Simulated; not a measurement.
# Pr4Ge4Ho2, PBE: a self-consistent calculation at fixed positions

Program: an electronic-structure code (development build), plane waves with its own PAW datasets. The cell is a known structure type with other elements put in, then strained and with its atoms displaced. It was generated, and needn't be a real material.

## Input

Lengths are in Å, energies in eV and positions fractional. Keys for the starting density, mixing and convergence are left out.

```yaml
crystal:
  lattice:
    - [7.760091, -0.01355, 0.041154]
    - [-0.01355, 7.684437, 0.000964]
    - [0.024239, 0.000568, 4.575986]
  atoms:
    - { symbol: Pr, position: [0.160207, 0.675922, 0.519551] }
    - { symbol: Pr, position: [0.309592, 0.190884, 0.552686] }
    - { symbol: Pr, position: [0.824994, 0.309611, 0.488379] }
    - { symbol: Pr, position: [0.691204, 0.811975, 0.534731] }
    - { symbol: Ge, position: [0.388076, 0.89607, 0.003537] }
    - { symbol: Ge, position: [0.105937, 0.388594, 0.990113] }
    - { symbol: Ge, position: [0.600934, 0.111057, 0.050851] }
    - { symbol: Ge, position: [0.893768, 0.606051, 0.987135] }
    - { symbol: Ho, position: [0.016804, 0.991818, 0.981327] }
    - { symbol: Ho, position: [0.501181, 0.496774, 0.98089] }
kpoints:
  mp_grid: { grid: [3, 3, 4], shift: [0.5, 0.0, 0.0] }
magnetization:
  spin_polarized: false
scf:
  occupations: { method: fermi_dirac }
  lower_state_search: "off"
hamiltonian:
  pseudopotentials: { kind: paw }
  xc: pbe
basis:
  ecutwfc: 420
```

## Result

- Free energy: -67556.5098 eV per cell, -6755.6510 eV per atom (its zero depends on the PAW datasets)
- Energy extrapolated to zero smearing: -67554.9632 eV per cell
- Valence electrons: 150
- k-points at the start of the run: 19
- Spin: not polarised

Electrons near each atom are the smooth valence density's integral over a sphere (radii in Å: Pr 1.40, Ge 1.40, Ho 1.40). The spheres may overlap, only waves up to 11 Å⁻¹ are summed, and the values aren't ionic charges.

| Atom | Electrons |
|---|---|
| Pr 1 | 10.43 |
| Pr 2 | 10.41 |
| Pr 3 | 10.41 |
| Pr 4 | 10.38 |
| Ge 5 | 13.02 |
| Ge 6 | 13.10 |
| Ge 7 | 13.02 |
| Ge 8 | 13.10 |
| Ho 9 | 18.97 |
| Ho 10 | 18.95 |

Long-wave Fourier components of the smooth valence density, as its integral over the cell times exp(-iG·r), in electrons:

| h k l | d, Å | Re | Im |
|---|---|---|---|
| 1 0 0 | 7.760 | 2.90 | -2.06 |
| 0 1 0 | 7.684 | -0.70 | -0.70 |
| 1 -1 0 | 5.470 | 0.43 | -4.59 |
| 1 1 0 | 5.451 | -2.39 | 0.04 |
| 0 0 1 | 4.576 | 45.8 | 6.94 |
| 1 0 1 | 3.960 | 2.25 | -0.14 |
| 0 1 1 | 3.932 | -2.39 | -2.54 |
| 0 1 -1 | 3.931 | 3.31 | 3.17 |
| 1 0 -1 | 3.923 | -5.89 | -6.05 |
| 2 0 0 | 3.880 | 22.7 | -3.85 |
| 0 2 0 | 3.842 | 19.7 | 1.47 |
| 1 -1 1 | 3.522 | 9.17 | 5.13 |
| 1 1 1 | 3.518 | 11.0 | -3.22 |
| 1 -1 -1 | 3.497 | 7.27 | -13.1 |

This state isn't known to be the ground state.
